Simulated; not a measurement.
# Au4Bi2Ge, a composed functional: a self-consistent calculation at fixed positions

Program: an electronic-structure code (development build), plane waves with its own PAW datasets. The cell is a known structure type with other elements put in, at an estimated volume. It was generated, and needn't be a real material.

## Input

Lengths are in Å, energies in eV and positions fractional. Keys for the starting density, mixing and convergence are left out.

```yaml
crystal:
  lattice:
    - [3.846378, 0.0, 0.0]
    - [-1.923189, 3.331062, 0.0]
    - [-1.923189, 1.110354, 11.742838]
  atoms:
    - { symbol: Au, position: [0.289, 0.711, 0.867] }
    - { symbol: Au, position: [0.711, 0.289, 0.133] }
    - { symbol: Bi, position: [0.425, 0.575, 0.275] }
    - { symbol: Bi, position: [0.575, 0.425, 0.725] }
    - { symbol: Ge, position: [0.0, 0.0, 0.0] }
    - { symbol: Au, position: [0.136, 0.864, 0.408] }
    - { symbol: Au, position: [0.864, 0.136, 0.592] }
kpoints:
  mp_grid: { grid: [5, 5, 2], shift: [0.5, 0.5, 0.0] }
magnetization:
  spin_polarized: false
scf:
  occupations: { method: cold, width: 0.0572 }
  lower_state_search: "off"
hamiltonian:
  pseudopotentials: { kind: paw }
  xc: { exchange: { pbe: 0.4, rpw86: 0.6 }, correlation: pbe }
basis:
  ecutwfc: 420
```

## Result

- Free energy: -81996.1741 eV per cell, -11713.7392 eV per atom (its zero depends on the PAW datasets)
- Energy extrapolated to zero smearing: -81996.1746 eV per cell
- Valence electrons: 120
- k-points at the start of the run: 18
- Spin: not polarised

Electrons near each atom are the smooth valence density's integral over a sphere (radii in Å: Au 1.40, Bi 1.40, Ge 1.40). The spheres may overlap, only waves up to 11 Å⁻¹ are summed, and the values aren't ionic charges.

| Atom | Electrons |
|---|---|
| Au 1 | 18.00 |
| Au 2 | 18.00 |
| Bi 3 | 13.01 |
| Bi 4 | 13.01 |
| Ge 5 | 12.84 |
| Au 6 | 17.91 |
| Au 7 | 17.91 |

Long-wave Fourier components of the smooth valence density, as its integral over the cell times exp(-iG·r), in electrons:

| h k l | d, Å | Re | Im |
|---|---|---|---|
| 0 0 1 | 11.743 | 2.98 | 0.00 |
| 0 0 2 | 5.871 | -0.97 | 0.00 |
| 0 0 3 | 3.914 | 1.91 | 0.00 |
| 1 0 0 | 3.316 | 5.18 | 0.00 |
| 1 -1 -1 | 3.316 | 5.17 | 0.00 |
| 0 1 0 | 3.316 | 5.18 | 0.00 |
| 1 0 -1 | 3.273 | -5.43 | 0.00 |
| 1 -1 0 | 3.273 | -5.48 | 0.00 |
| 0 1 1 | 3.273 | -5.43 | 0.00 |
| 1 0 1 | 3.116 | -5.03 | 0.00 |
| 1 -1 -2 | 3.116 | -5.03 | 0.00 |
| 0 1 -1 | 3.116 | -5.03 | 0.00 |
| 0 1 2 | 3.011 | -11.3 | 0.00 |
| 1 0 -2 | 3.011 | -11.3 | 0.00 |

This state isn't known to be the ground state.
